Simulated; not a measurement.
# In2Li2Mg2Pd2Cs, r2SCAN: a self-consistent calculation at fixed positions

Program: an electronic-structure code (development build), plane waves with its own PAW datasets. The cell is a stack of two films. It was generated, and needn't be a real material.

## Input

Lengths are in Å, energies in eV and positions fractional. Keys for the starting density, mixing and convergence are left out.

```yaml
crystal:
  lattice:
    - [4.794881, 0.00215, -0.002683]
    - [-1.980573, -4.339107, 0.002217]
    - [-0.006467, -0.002953, 11.564147]
  atoms:
    - { symbol: In, position: [0.522745, 0.63886, 0.244592] }
    - { symbol: In, position: [0.857705, 0.32099, 0.520888] }
    - { symbol: Li, position: [0.180364, 0.980279, 0.173153] }
    - { symbol: Li, position: [0.514449, 0.646146, 0.454699] }
    - { symbol: Mg, position: [0.842435, 0.310685, 0.103568] }
    - { symbol: Mg, position: [0.187043, 0.987143, 0.383255] }
    - { symbol: Pd, position: [0.512526, 0.640595, 0.036065] }
    - { symbol: Pd, position: [0.850916, 0.314295, 0.316315] }
    - { symbol: Cs, position: [0.321209, 0.189831, 0.767441] }
kpoints:
  mp_grid: { grid: [4, 4, 2], shift: [0.5, 0.0, 0.5] }
magnetization:
  spin_polarized: false
scf:
  occupations: { method: cold, width: 0.0296 }
hamiltonian:
  pseudopotentials: { kind: paw }
  xc: r2scan
basis:
  ecutwfc: 500
```

## Result

- Free energy: -35145.3340 eV per cell, -3905.0371 eV per atom (its zero depends on the PAW datasets)
- Energy extrapolated to zero smearing: -35145.3340 eV per cell
- Valence electrons: 97
- k-points at the start of the run: 16
- Spin: not polarised

Electrons near each atom are the smooth valence density's integral over a sphere (radii in Å: In 1.40, Li 1.40, Mg 1.40, Pd 1.40, Cs 1.40). The spheres may overlap, only waves up to 11 Å⁻¹ are summed, and the values aren't ionic charges.

| Atom | Electrons |
|---|---|
| In 1 | 11.66 |
| In 2 | 11.60 |
| Li 3 | 2.65 |
| Li 4 | 2.78 |
| Mg 5 | 8.96 |
| Mg 6 | 8.89 |
| Pd 7 | 17.29 |
| Pd 8 | 17.48 |
| Cs 9 | 6.67 |

Long-wave Fourier components of the smooth valence density, as its integral over the cell times exp(-iG·r), in electrons:

| h k l | d, Å | Re | Im |
|---|---|---|---|
| 0 0 1 | 11.564 | -1.98 | -38.2 |
| 0 0 2 | 5.782 | 1.14 | 2.05 |
| 1 0 0 | 4.361 | -5.31 | 14.8 |
| 0 1 0 | 4.338 | -17.6 | -13.1 |
| 1 0 -1 | 4.082 | -32.7 | -0.34 |
| 1 0 1 | 4.080 | -7.15 | -2.84 |
| 0 1 1 | 4.062 | -8.48 | 25.5 |
| 0 1 -1 | 4.061 | -8.44 | 6.86 |
| 1 -1 0 | 4.023 | -6.09 | 11.8 |
| 0 0 3 | 3.855 | 11.4 | -10.7 |
| 1 -1 -1 | 3.801 | 6.24 | 3.33 |
| 1 -1 1 | 3.799 | 23.7 | 17.5 |
| 1 0 -2 | 3.483 | -9.09 | -2.77 |
| 1 0 2 | 3.480 | 4.34 | 11.9 |

This state isn't known to be the ground state.
